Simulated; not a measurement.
# O2H2, BLYP: a self-consistent calculation at fixed positions

Program: an electronic-structure code (development build), plane waves with its own PAW datasets. The system is an isolated atom, molecule or cluster in a periodic box.

## Input

Lengths are in Å, energies in eV and positions fractional. Keys for the starting density, mixing and convergence are left out.

```yaml
crystal:
  lattice:
    - [10.450552, 0.0, 0.0]
    - [0.0, 11.173494, 0.0]
    - [0.0, 0.0, 11.361304]
  atoms:
    - { symbol: O, position: [0.541384893, 0.528481489, 0.565595871] }
    - { symbol: O, position: [0.488953391, 0.42894202, 0.493136264] }
    - { symbol: H, position: [0.47679781, 0.57105798, 0.578148662] }
    - { symbol: H, position: [0.458615107, 0.467624702, 0.421851338] }
kpoints:
  mp_grid: { grid: [1, 1, 1], shift: [0.0, 0.0, 0.0] }
magnetization:
  spin_polarized: false
scf:
  occupations: { method: fermi_dirac }
  lower_state_search: "off"
hamiltonian:
  pseudopotentials: { kind: paw }
  xc: blyp
basis:
  ecutwfc: 420
```

## Result

- Free energy: -1166.2152 eV per cell, -291.5538 eV per atom (its zero depends on the PAW datasets)
- Energy extrapolated to zero smearing: -1166.2152 eV per cell
- Valence electrons: 14
- k-points at the start of the run: 1
- Spin: not polarised

Electrons near each atom are the smooth valence density's integral over a sphere (radii in Å: O 0.95, H 0.66). The spheres may overlap, only waves up to 11 Å⁻¹ are summed, and the values aren't ionic charges.

| Atom | Electrons |
|---|---|
| O 1 | 5.90 |
| O 2 | 5.76 |
| H 3 | 1.47 |
| H 4 | 1.05 |

Long-wave Fourier components of the smooth valence density, as its integral over the cell times exp(-iG·r), in electrons:

| h k l | d, Å | Re | Im |
|---|---|---|---|
| 0 0 1 | 11.361 | -12.9 | 2.20 |
| 0 1 0 | 11.174 | -12.8 | -1.41 |
| 1 0 0 | 10.451 | -13.3 | 0.91 |
| 0 1 1 | 7.966 | 11.1 | -0.63 |
| 0 1 -1 | 7.966 | 12.6 | 3.58 |
| 1 0 1 | 7.691 | 11.6 | -2.83 |
| 1 0 -1 | 7.691 | 13.0 | 1.28 |
| 1 1 0 | 7.632 | 11.7 | 0.49 |
| 1 -1 0 | 7.632 | 12.6 | -2.30 |
| 1 1 1 | 6.335 | -9.50 | 1.22 |
| 1 1 -1 | 6.335 | -12.1 | -2.57 |
| 1 -1 1 | 6.335 | -11.7 | 4.28 |
| 1 -1 -1 | 6.335 | -11.6 | 0.17 |
| 0 0 2 | 5.681 | 10.2 | -3.66 |

This state isn't known to be the ground state.
